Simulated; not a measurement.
# Ca4B4, PBE with spin-orbit coupling: a self-consistent calculation at fixed positions

Program: an electronic-structure code (development build), plane waves with its own PAW datasets. The cell is a known structure type with other elements put in, at an estimated volume, with no exact symmetry. It was generated, and needn't be a real material.

## Input

Lengths are in Å, energies in eV and positions fractional. Keys for the starting density, mixing and convergence are left out.

```yaml
crystal:
  lattice:
    - [3.95804059, -0.03818533, -0.02859365]
    - [2.03598634, -5.96977465, -0.03996932]
    - [0.04265825, -0.02567249, -5.9440892]
  atoms:
    - { symbol: Ca, position: [0.44924, 0.104606, 0.7562] }
    - { symbol: Ca, position: [0.55457, 0.887981, 0.254495] }
    - { symbol: B, position: [0.09818, 0.812697, 0.937281] }
    - { symbol: B, position: [0.904826, 0.19609, 0.444625] }
    - { symbol: B, position: [0.902567, 0.190362, 0.05797] }
    - { symbol: B, position: [0.09311, 0.801926, 0.558212] }
    - { symbol: Ca, position: [0.729237, 0.548475, 0.747009] }
    - { symbol: Ca, position: [0.28861, 0.453518, 0.244733] }
kpoints:
  mp_grid: { grid: [5, 3, 3], shift: [0.5, 0.0, 0.0] }
magnetization:
  noncollinear: true
  spin_orbit: true
scf:
  occupations: { method: cold, width: 0.0416 }
hamiltonian:
  pseudopotentials: { kind: paw_fr }
  xc: pbe
basis:
  ecutwfc: 420
```

## Result

- Free energy: -7886.7865 eV per cell, -985.8483 eV per atom (its zero depends on the PAW datasets)
- Energy extrapolated to zero smearing: -7886.7870 eV per cell
- Valence electrons: 52
- k-points at the start of the run: 23
- Spin: spinor wavefunctions, with every site's spin moment under 0.01 μB

Electrons near each atom are the smooth valence density's integral over a sphere (radii in Å: Ca 1.40, B 1.15). The spheres may overlap, only waves up to 11 Å⁻¹ are summed, and the values aren't ionic charges.

| Atom | Electrons |
|---|---|
| Ca 1 | 8.60 |
| Ca 2 | 8.59 |
| B 3 | 2.42 |
| B 4 | 2.39 |
| B 5 | 2.41 |
| B 6 | 2.42 |
| Ca 7 | 8.58 |
| Ca 8 | 8.58 |

Long-wave Fourier components of the smooth valence density, as its integral over the cell times exp(-iG·r), in electrons:

| h k l | d, Å | Re | Im |
|---|---|---|---|
| 0 1 0 | 5.950 | 0.62 | 0.39 |
| 0 0 1 | 5.944 | 0.15 | 0.12 |
| 0 1 1 | 4.223 | 2.12 | -0.18 |
| 0 1 -1 | 4.187 | -1.79 | -0.72 |
| 1 1 0 | 3.777 | -7.83 | -0.04 |
| 1 0 0 | 3.734 | -8.84 | 0.31 |
| 1 1 1 | 3.211 | 6.70 | -0.36 |
| 1 0 1 | 3.177 | -6.85 | 0.23 |
| 1 1 -1 | 3.164 | -6.52 | 1.08 |
| 1 0 -1 | 3.146 | 6.47 | -1.09 |
| 0 2 0 | 2.975 | 7.26 | 0.01 |
| 0 0 2 | 2.972 | -18.1 | 0.19 |
| 1 2 0 | 2.829 | -2.72 | -0.49 |
| 1 -1 0 | 2.775 | -2.08 | -0.07 |

A later search on this cell and these settings reached a state 2.1 meV per atom lower, so the state above isn't the ground state.
